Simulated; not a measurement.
# O4Li2Mn2, r2SCAN: a self-consistent calculation at fixed positions

Program: an electronic-structure code (development build), plane waves with its own PAW datasets. The cell is a known structure type with other elements put in, at an estimated volume. It was generated, and needn't be a real material.

## Input

Lengths are in Å, energies in eV and positions fractional. Keys for the starting density, mixing and convergence are left out.

```yaml
crystal:
  lattice:
    - [2.59027811, 0.0, 0.0]
    - [1.29479945, 4.9450173, 0.0]
    - [2.5874885, -0.06328569, 5.98902697]
  atoms:
    - { symbol: O, position: [0.425, 0.23, 0.46] }
    - { symbol: O, position: [0.425, 0.23, 0.96] }
    - { symbol: O, position: [0.575, 0.77, 0.04] }
    - { symbol: O, position: [0.575, 0.77, 0.54] }
    - { symbol: Li, position: [0.0, 0.5, 0.25] }
    - { symbol: Li, position: [0.0, 0.5, 0.75] }
    - { symbol: Mn, position: [0.0, 0.0, 0.0], spin: 4.5 }
    - { symbol: Mn, position: [0.0, 0.0, 0.5], spin: -4.5 }
kpoints:
  mp_grid: { grid: [8, 4, 3], shift: [0.0, 0.5, 0.0] }
magnetization:
  spin_polarized: true
scf:
  occupations: { method: fermi_dirac }
hamiltonian:
  pseudopotentials: { kind: paw }
  xc: r2scan
basis:
  ecutwfc: 500
```

## Result

- Free energy: -10496.7383 eV per cell, -1312.0923 eV per atom (its zero depends on the PAW datasets)
- Energy extrapolated to zero smearing: -10496.7382 eV per cell
- Valence electrons: 60
- k-points at the start of the run: 48
- Spin: collinear
- Total spin moment of the cell: about 0.0 μB

Electrons near each atom are the smooth valence density's integral over a sphere (radii in Å: O 0.95, Li 1.40, Mn 1.40). The spheres may overlap, only waves up to 11 Å⁻¹ are summed, and the values aren't ionic charges. The spin moments are the program's own, from other spheres that don't overlap.

| Atom | Electrons | Spin moment, μB |
|---|---|---|
| O 1 | 5.92 | -0.08 |
| O 2 | 5.92 | 0.08 |
| O 3 | 5.92 | 0.08 |
| O 4 | 5.92 | -0.08 |
| Li 5 | 2.92 | 0.00 |
| Li 6 | 2.92 | 0.00 |
| Mn 7 | 16.84 | 2.83 |
| Mn 8 | 16.84 | -2.83 |

Long-wave Fourier components of the smooth valence density, as the integral over the cell of the density times exp(-iG·r), in electrons:

| h k l | d, Å | Re | Im |
|---|---|---|---|
| 0 1 0 | 4.945 | 23.4 | 0.00 |
| 0 0 2 | 2.994 | 32.8 | 0.00 |
| 0 1 -2 | 2.574 | 16.0 | 0.00 |
| 0 1 2 | 2.550 | 31.3 | 0.00 |
| 0 2 0 | 2.472 | 6.20 | 0.00 |
| 1 1 0 | 2.314 | 5.60 | 0.00 |
| 1 0 2 | 2.313 | 5.60 | 0.00 |
| 1 0 0 | 2.310 | 7.29 | 0.00 |
| 1 1 2 | 2.309 | 7.29 | 0.00 |
| 1 2 0 | 1.932 | 26.2 | 0.00 |
| 1 -1 2 | 1.932 | 26.2 | 0.00 |
| 1 -1 0 | 1.925 | 15.4 | 0.00 |
| 1 2 2 | 1.924 | 15.4 | 0.00 |
| 0 2 -2 | 1.917 | 0.41 | 0.00 |

This state isn't known to be the ground state.
